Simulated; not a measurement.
# Co2Te2Ag5Br5, a composed functional: a self-consistent calculation at fixed positions

Program: an electronic-structure code (development build), plane waves with its own PAW datasets. The cell is a stack of two films. It was generated, and needn't be a real material.

## Input

Lengths are in Å, energies in eV and positions fractional. Keys for the starting density, mixing and convergence are left out.

```yaml
crystal:
  lattice:
    - [3.892992, -0.012096, -0.062489]
    - [0.014334, -4.591409, 0.001052]
    - [-0.274823, -0.003905, 17.303591]
  atoms:
    - { symbol: Co, position: [0.781031, 0.918018, 0.036123] }
    - { symbol: Co, position: [0.78798, 0.385922, 0.031499] }
    - { symbol: Te, position: [0.335951, 0.128926, 0.102039] }
    - { symbol: Te, position: [0.792851, 0.65319, 0.178358] }
    - { symbol: Ag, position: [0.966964, 0.023171, 0.307771] }
    - { symbol: Ag, position: [0.468682, 0.4922, 0.462165] }
    - { symbol: Ag, position: [0.988895, 0.0217, 0.605693] }
    - { symbol: Ag, position: [0.462883, 0.544084, 0.740906] }
    - { symbol: Ag, position: [0.940048, 0.034895, 0.903416] }
    - { symbol: Br, position: [0.494526, 0.522394, 0.315582] }
    - { symbol: Br, position: [0.977531, 0.034637, 0.467922] }
    - { symbol: Br, position: [0.489041, 0.472239, 0.6091] }
    - { symbol: Br, position: [0.008301, 0.033753, 0.755117] }
    - { symbol: Br, position: [0.494142, 0.556496, 0.896753] }
kpoints:
  mp_grid: { grid: [5, 4, 1], shift: [0.0, 0.5, 0.5] }
magnetization:
  spin_polarized: false
scf:
  occupations: { method: fermi_dirac }
  lower_state_search: "off"
hamiltonian:
  pseudopotentials: { kind: paw }
  xc:
    exchange: { pbe: { weight: 1.0, kappa: 1.235, mu: 0.1134 } }
    correlation: pbe
basis:
  ecutwfc: 420
```

## Result

- Free energy: -75094.1383 eV per cell, -5363.8670 eV per atom (its zero depends on the PAW datasets)
- Energy extrapolated to zero smearing: -75093.9800 eV per cell
- Valence electrons: 196
- k-points at the start of the run: 10
- Spin: not polarised

Electrons near each atom are the smooth valence density's integral over a sphere (radii in Å: Co 1.39, Te 1.40, Ag 1.40, Br 1.40). The spheres may overlap, only waves up to 11 Å⁻¹ are summed, and the values aren't ionic charges.

| Atom | Electrons |
|---|---|
| Co 1 | 17.04 |
| Co 2 | 16.75 |
| Te 3 | 14.23 |
| Te 4 | 14.04 |
| Ag 5 | 17.86 |
| Ag 6 | 18.00 |
| Ag 7 | 18.06 |
| Ag 8 | 18.07 |
| Ag 9 | 18.01 |
| Br 10 | 6.11 |
| Br 11 | 6.17 |
| Br 12 | 6.28 |
| Br 13 | 6.12 |
| Br 14 | 6.04 |

Long-wave Fourier components of the smooth valence density, as its integral over the cell times exp(-iG·r), in electrons:

| h k l | d, Å | Re | Im |
|---|---|---|---|
| 0 0 1 | 17.297 | 18.0 | -3.95 |
| 0 0 2 | 8.649 | 18.2 | -14.4 |
| 0 0 3 | 5.766 | 15.5 | -13.2 |
| 0 1 0 | 4.591 | 14.3 | -6.10 |
| 0 1 1 | 4.438 | 14.8 | -6.96 |
| 0 1 -1 | 4.437 | 12.7 | 2.27 |
| 0 0 4 | 4.324 | 6.14 | -14.2 |
| 0 1 2 | 4.056 | 6.90 | -16.2 |
| 0 1 -2 | 4.054 | 6.87 | -14.7 |
| 1 0 0 | 3.892 | 13.1 | 31.6 |
| 1 0 -1 | 3.823 | -2.35 | 34.7 |
| 1 0 1 | 3.771 | 21.5 | 22.6 |
| 0 1 3 | 3.593 | 16.9 | 23.4 |
| 1 0 -2 | 3.592 | -3.68 | 13.9 |

This state isn't known to be the ground state.
